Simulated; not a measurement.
# TbGe, PBE: a self-consistent calculation at fixed positions

Program: an electronic-structure code (development build), plane waves with its own PAW datasets. The cell is a known structure type with other elements put in, then strained and with its atoms displaced. It was generated, and needn't be a real material.

## Input

Lengths are in Å, energies in eV and positions fractional. Keys for the starting density, mixing and convergence are left out.

```yaml
crystal:
  lattice:
    - [3.893723, 0.005808, -0.008756]
    - [0.005808, 3.846055, -0.031365]
    - [-0.008756, -0.031365, 3.856494]
  atoms:
    - { symbol: Tb, position: [0.496619, 0.427492, 0.466231] }
    - { symbol: Ge, position: [0.008539, 0.005093, 0.978942] }
kpoints:
  mp_grid: { grid: [5, 5, 5], shift: [0.5, 0.0, 0.5] }
magnetization:
  spin_polarized: false
scf:
  occupations: { method: fermi_dirac }
  lower_state_search: "off"
hamiltonian:
  pseudopotentials: { kind: paw }
  xc: pbe
basis:
  ecutwfc: 420
```

## Result

- Free energy: -14234.7267 eV per cell, -7117.3634 eV per atom (its zero depends on the PAW datasets)
- Energy extrapolated to zero smearing: -14234.3111 eV per cell
- Valence electrons: 33
- k-points at the start of the run: 63
- Spin: not polarised

Electrons near each atom are the smooth valence density's integral over a sphere (radii in Å: Tb 1.40, Ge 1.40). The spheres may overlap, only waves up to 11 Å⁻¹ are summed, and the values aren't ionic charges.

| Atom | Electrons |
|---|---|
| Tb 1 | 16.79 |
| Ge 2 | 12.73 |

Long-wave Fourier components of the smooth valence density, as its integral over the cell times exp(-iG·r), in electrons:

| h k l | d, Å | Re | Im |
|---|---|---|---|
| 1 0 0 | 3.894 | -2.70 | -0.89 |
| 0 0 1 | 3.856 | -2.45 | -1.43 |
| 0 1 0 | 3.846 | -1.27 | -6.40 |
| 1 0 -1 | 2.746 | 19.6 | -3.74 |
| 0 1 -1 | 2.745 | 19.5 | 1.13 |
| 1 1 0 | 2.740 | 18.7 | 4.20 |
| 1 0 1 | 2.734 | 19.6 | 3.21 |
| 1 -1 0 | 2.732 | 18.9 | -4.75 |
| 0 1 1 | 2.701 | 17.4 | 7.53 |
| 1 1 -1 | 2.249 | -1.03 | -4.08 |
| 1 -1 1 | 2.238 | -0.97 | 2.85 |
| 1 -1 -1 | 2.220 | 0.59 | 4.18 |
| 1 1 1 | 2.218 | 0.91 | -5.31 |
| 2 0 0 | 1.947 | 14.6 | -0.44 |

This state isn't known to be the ground state.
